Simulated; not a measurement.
# H6Ti2Sm2, PBE: a self-consistent calculation at fixed positions

Program: an electronic-structure code (development build), plane waves with its own PAW datasets. The cell is a known structure type with other elements put in, at an estimated volume. It was generated, and needn't be a real material.

## Input

Lengths are in Å, energies in eV and positions fractional. Keys for the starting density, mixing and convergence are left out.

```yaml
crystal:
  lattice:
    - [3.7396548, 3.7396548, 0.0]
    - [3.7396548, -3.7396548, 0.0]
    - [0.0, 0.0, 3.7396548]
  atoms:
    - { symbol: H, position: [0.25, 0.25, 0.0] }
    - { symbol: H, position: [0.75, 0.75, 0.0] }
    - { symbol: H, position: [0.25, 0.75, 0.0] }
    - { symbol: H, position: [0.75, 0.25, 0.0] }
    - { symbol: H, position: [0.0, 0.0, 0.5] }
    - { symbol: H, position: [0.5, 0.5, 0.5] }
    - { symbol: Ti, position: [0.0, 0.0, 0.0], spin: 1.0 }
    - { symbol: Ti, position: [0.5, 0.5, 0.0], spin: 1.0 }
    - { symbol: Sm, position: [0.0, 0.5, 0.5], spin: 5.0 }
    - { symbol: Sm, position: [0.5, 0.0, 0.5], spin: 5.0 }
kpoints:
  mp_grid: { grid: [4, 4, 5], shift: [0.5, 0.5, 0.0] }
magnetization:
  spin_polarized: true
scf:
  occupations: { method: gaussian, width: 0.0108 }
hamiltonian:
  pseudopotentials: { kind: paw }
  xc: pbe
basis:
  ecutwfc: 420
```

## Result

- Free energy: -21586.7911 eV per cell, -2158.6791 eV per atom (its zero depends on the PAW datasets)
- Energy extrapolated to zero smearing: -21586.7906 eV per cell
- Valence electrons: 62
- k-points at the start of the run: 40 (the crystal's symmetry wasn't imposed)
- Spin: collinear
- Total spin moment of the cell: about 15.3 μB

Electrons near each atom are the smooth valence density's integral over a sphere (radii in Å: H 0.66, Ti 1.40, Sm 1.40). The spheres may overlap, only waves up to 11 Å⁻¹ are summed, and the values aren't ionic charges. The spin moments are the program's own, from other spheres that don't overlap.

| Atom | Electrons | Spin moment, μB |
|---|---|---|
| H 1 | 0.71 | 0.00 |
| H 2 | 0.71 | 0.00 |
| H 3 | 0.71 | 0.00 |
| H 4 | 0.71 | 0.00 |
| H 5 | 0.71 | 0.00 |
| H 6 | 0.71 | 0.00 |
| Ti 7 | 11.19 | 0.72 |
| Ti 8 | 11.19 | 0.72 |
| Sm 9 | 13.85 | 5.64 |
| Sm 10 | 13.85 | 5.64 |

Long-wave Fourier components of the smooth valence density, as its integral over the cell times exp(-iG·r), in electrons:

| h k l | d, Å | Re | Im |
|---|---|---|---|
| 0 0 1 | 3.740 | -2.38 | 0.00 |
| 1 1 0 | 3.740 | -2.37 | 0.00 |
| 1 -1 0 | 3.740 | -2.37 | 0.00 |
| 0 2 0 | 2.644 | 27.2 | 0.00 |
| 1 1 1 | 2.644 | 27.2 | 0.00 |
| 1 1 -1 | 2.644 | 27.2 | 0.00 |
| 1 -1 1 | 2.644 | 27.2 | 0.00 |
| 1 -1 -1 | 2.644 | 27.2 | 0.00 |
| 2 0 0 | 2.644 | 27.2 | 0.00 |
| 0 2 1 | 2.159 | -4.17 | 0.00 |
| 0 2 -1 | 2.159 | -4.17 | 0.00 |
| 2 0 1 | 2.159 | -4.17 | 0.00 |
| 2 0 -1 | 2.159 | -4.17 | 0.00 |
| 0 0 2 | 1.870 | 20.6 | 0.00 |

This state isn't known to be the ground state. An open f shell has many self-consistent states, and a run often ends in a higher one.
